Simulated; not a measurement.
# K2TiF6, r2SCAN: a self-consistent calculation at fixed positions

Program: an electronic-structure code (development build), plane waves with its own PAW datasets. The cell matches entry 2010891 of the Crystallography Open Database, at 0.991 times its volume per atom.

## Input

Lengths are in Å, energies in eV and positions fractional. Keys for the starting density, mixing and convergence are left out.

```yaml
crystal:
  lattice:
    - [5.71779852, 0.0, 0.0]
    - [-2.85889926, 4.95175668, 0.0]
    - [0.0, 0.0, 4.6491881]
  atoms:
    - { symbol: K, position: [0.33333, 0.66667, 0.69254] }
    - { symbol: K, position: [0.66667, 0.33333, 0.30746] }
    - { symbol: Ti, position: [0.0, 0.0, 0.0] }
    - { symbol: F, position: [0.15549, 0.31099, 0.22237] }
    - { symbol: F, position: [0.68901, 0.8445, 0.22237] }
    - { symbol: F, position: [0.1555, 0.84451, 0.22237] }
    - { symbol: F, position: [0.31099, 0.15549, 0.77763] }
    - { symbol: F, position: [0.8445, 0.68901, 0.77763] }
    - { symbol: F, position: [0.84451, 0.1555, 0.77763] }
kpoints:
  mp_grid: { grid: [4, 4, 4], shift: [0.0, 0.0, 0.0] }
magnetization:
  spin_polarized: false
scf:
  occupations: { method: fermi_dirac }
hamiltonian:
  pseudopotentials: { kind: paw }
  xc: r2scan
basis:
  ecutwfc: 500
```

## Result

- Free energy: -10462.2474 eV per cell, -1162.4719 eV per atom (its zero depends on the PAW datasets)
- Energy extrapolated to zero smearing: -10462.2474 eV per cell
- Valence electrons: 72
- k-points at the start of the run: 13
- Spin: not polarised

Electrons near each atom are the smooth valence density's integral over a sphere (radii in Å: K 1.40, Ti 1.40, F 0.96). The spheres may overlap, only waves up to 11 Å⁻¹ are summed, and the values aren't ionic charges.

| Atom | Electrons |
|---|---|
| K 1 | 7.81 |
| K 2 | 7.81 |
| Ti 3 | 12.64 |
| F 4 | 6.76 |
| F 5 | 6.76 |
| F 6 | 6.76 |
| F 7 | 6.76 |
| F 8 | 6.76 |
| F 9 | 6.76 |

Long-wave Fourier components of the smooth valence density, as its integral over the cell times exp(-iG·r), in electrons:

| h k l | d, Å | Re | Im |
|---|---|---|---|
| 0 1 0 | 4.952 | 12.1 | 0.00 |
| 1 0 0 | 4.952 | 12.1 | 0.00 |
| 1 -1 0 | 4.952 | 12.1 | 0.00 |
| 0 0 1 | 4.649 | 11.0 | 0.00 |
| 0 1 1 | 3.389 | 10.5 | 0.00 |
| 0 1 -1 | 3.389 | 11.7 | 0.00 |
| 1 0 1 | 3.389 | 11.7 | 0.00 |
| 1 0 -1 | 3.389 | 10.5 | 0.00 |
| 1 -1 1 | 3.389 | 10.5 | 0.00 |
| 1 -1 -1 | 3.389 | 11.7 | 0.00 |
| 1 1 0 | 2.859 | 6.18 | 0.00 |
| 1 -2 0 | 2.859 | 6.18 | 0.00 |
| 2 -1 0 | 2.859 | 6.18 | 0.00 |
| 0 2 0 | 2.476 | -12.5 | 0.00 |

This state isn't known to be the ground state.
